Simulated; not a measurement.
# Cu3NiSi2S7, r2SCAN: a self-consistent calculation at fixed positions

Program: an electronic-structure code (development build), plane waves with its own PAW datasets. The cell is a crystal's, with a point defect. It was generated, and needn't be a real material.

## Input

Lengths are in Å, energies in eV and positions fractional. Keys for the starting density, mixing and convergence are left out.

```yaml
crystal:
  lattice:
    - [-0.068242, 5.290676, -0.038739]
    - [5.878333, -2.71952, 0.049751]
    - [1.210132, 0.042946, -8.241116]
  atoms:
    - { symbol: Cu, position: [0.687016, 0.399426, 0.843467] }
    - { symbol: Cu, position: [0.300175, 0.561026, 0.150713] }
    - { symbol: Ni, position: [0.939658, 0.994251, 0.001293] }
    - { symbol: Cu, position: [0.902053, 0.67514, 0.449071] }
    - { symbol: Si, position: [0.416418, 0.818129, 0.698639] }
    - { symbol: Si, position: [0.608072, 0.177407, 0.293678] }
    - { symbol: S, position: [0.057023, 0.535155, 0.644179] }
    - { symbol: S, position: [0.512263, 0.42363, 0.355367] }
    - { symbol: S, position: [0.333835, 0.137782, 0.774235] }
    - { symbol: S, position: [0.142211, 0.819266, 0.230244] }
    - { symbol: S, position: [0.684829, 0.765656, 0.914444] }
    - { symbol: S, position: [0.897561, 0.265215, 0.12407] }
    - { symbol: S, position: [0.679656, 0.991651, 0.497764] }
kpoints:
  mp_grid: { grid: [4, 3, 3], shift: [0.0, 0.0, 0.5] }
magnetization:
  spin_polarized: false
scf:
  occupations: { method: gaussian, width: 0.0201 }
  lower_state_search: "off"
hamiltonian:
  pseudopotentials: { kind: paw }
  xc: r2scan
basis:
  ecutwfc: 500
```

## Result

- Free energy: -33359.2232 eV per cell, -2566.0941 eV per atom (its zero depends on the PAW datasets)
- Energy extrapolated to zero smearing: -33359.2221 eV per cell
- Valence electrons: 125
- k-points at the start of the run: 19
- Spin: not polarised

Electrons near each atom are the smooth valence density's integral over a sphere (radii in Å: Cu 1.40, Ni 1.38, Si 1.40, S 1.32). The spheres may overlap, only waves up to 11 Å⁻¹ are summed, and the values aren't ionic charges.

| Atom | Electrons |
|---|---|
| Cu 1 | 18.63 |
| Cu 2 | 18.58 |
| Ni 3 | 18.24 |
| Cu 4 | 19.03 |
| Si 5 | 3.75 |
| Si 6 | 4.33 |
| S 7 | 5.58 |
| S 8 | 5.61 |
| S 9 | 5.37 |
| S 10 | 5.42 |
| S 11 | 6.14 |
| S 12 | 5.75 |
| S 13 | 5.63 |

Long-wave Fourier components of the smooth valence density, as its integral over the cell times exp(-iG·r), in electrons:

| h k l | d, Å | Re | Im |
|---|---|---|---|
| 0 0 1 | 8.247 | 16.6 | -6.68 |
| 0 1 0 | 5.785 | -18.4 | 12.1 |
| 0 1 1 | 5.083 | 21.3 | -9.85 |
| 1 -1 0 | 4.861 | 6.47 | -11.0 |
| 1 0 0 | 4.761 | 13.3 | 17.5 |
| 0 1 -1 | 4.451 | -6.78 | -18.9 |
| 1 -1 -1 | 4.274 | -5.45 | 23.2 |
| 1 0 1 | 4.255 | -19.8 | -9.86 |
| 0 0 2 | 4.123 | 10.2 | 8.73 |
| 1 -1 1 | 4.106 | 31.8 | 19.0 |
| 1 0 -1 | 4.003 | 17.1 | 3.92 |
| 0 1 2 | 3.605 | 23.7 | 13.9 |
| 1 0 2 | 3.232 | -7.91 | 16.3 |
| 1 -1 -2 | 3.218 | -21.5 | -6.39 |

This state isn't known to be the ground state.
